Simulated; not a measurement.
# K2YCl6Zr, HSE06: a self-consistent calculation at fixed positions

Program: an electronic-structure code (development build), plane waves with its own PAW datasets. The cell is a known structure type with other elements put in, then strained and with its atoms displaced. It was generated, and needn't be a real material.

## Input

Lengths are in Å, energies in eV and positions fractional. Keys for the starting density, mixing and convergence are left out.

```yaml
crystal:
  lattice:
    - [0.029544, 5.21747, 5.220833]
    - [5.201502, 0.018704, 5.231673]
    - [5.200126, 5.226935, 0.020079]
  atoms:
    - { symbol: K, position: [0.258077, 0.246653, 0.223986] }
    - { symbol: K, position: [0.726057, 0.762176, 0.751898] }
    - { symbol: "Y", position: [0.969856, 0.990147, 0.029034] }
    - { symbol: Cl, position: [0.754355, 0.259198, 0.315353] }
    - { symbol: Cl, position: [0.247345, 0.763878, 0.219142] }
    - { symbol: Cl, position: [0.250522, 0.786171, 0.744015] }
    - { symbol: Cl, position: [0.696622, 0.258295, 0.7296] }
    - { symbol: Cl, position: [0.246103, 0.255571, 0.759084] }
    - { symbol: Cl, position: [0.719136, 0.74481, 0.249691] }
    - { symbol: Zr, position: [0.481094, 0.509139, 0.549171] }
kpoints:
  mp_grid: { grid: [2, 2, 2], shift: [0, 0, 0] }
magnetization:
  spin_polarized: false
scf:
  occupations: { method: gaussian, width: 0.0512 }
hamiltonian:
  pseudopotentials: { kind: paw }
  xc: hse06
basis:
  ecutwfc: 420
```

## Result

The hybrid ran on the mesh above. Its free energy and density were then corrected to a 3×3×3 mesh, by adding the change that a PBE run showed between the two meshes.

- Free energy: -17610.0591 eV per cell, -1761.0059 eV per atom (its zero depends on the PAW datasets)
- Valence electrons: 83
- k-points at the start of the run: 8
- Spin: not polarised

Electrons near each atom are the smooth valence density's integral over a sphere (radii in Å: K 1.40, Y 1.40, Cl 1.28, Zr 1.40). The spheres may overlap, only waves up to 11 Å⁻¹ are summed, and the values aren't ionic charges.

| Atom | Electrons |
|---|---|
| K 1 | 7.78 |
| K 2 | 7.78 |
| Y 3 | 8.93 |
| Cl 4 | 6.30 |
| Cl 5 | 6.31 |
| Cl 6 | 6.35 |
| Cl 7 | 6.53 |
| Cl 8 | 6.29 |
| Cl 9 | 6.33 |
| Zr 10 | 10.51 |

Long-wave Fourier components of the smooth valence density, as its integral over the cell times exp(-iG·r), in electrons:

| h k l | d, Å | Re | Im |
|---|---|---|---|
| 1 1 1 | 6.037 | -6.44 | 2.90 |
| 0 1 0 | 6.008 | 0.51 | 0.87 |
| 0 0 1 | 6.006 | -1.29 | 2.01 |
| 1 0 0 | 5.991 | -5.35 | -0.09 |
| 1 1 0 | 5.216 | 14.0 | 0.47 |
| 1 0 1 | 5.213 | 14.6 | -8.50 |
| 0 1 1 | 5.186 | 14.5 | -0.58 |
| 2 1 1 | 3.690 | 17.0 | -6.11 |
| 1 2 1 | 3.689 | 16.9 | 4.75 |
| 1 1 2 | 3.686 | 17.5 | -1.61 |
| 0 1 -1 | 3.684 | 15.7 | 4.45 |
| 1 0 -1 | 3.667 | 15.3 | 2.46 |
| 1 -1 0 | 3.667 | 16.4 | 0.59 |
| 2 2 1 | 3.152 | -1.89 | 2.74 |

This state isn't known to be the ground state.
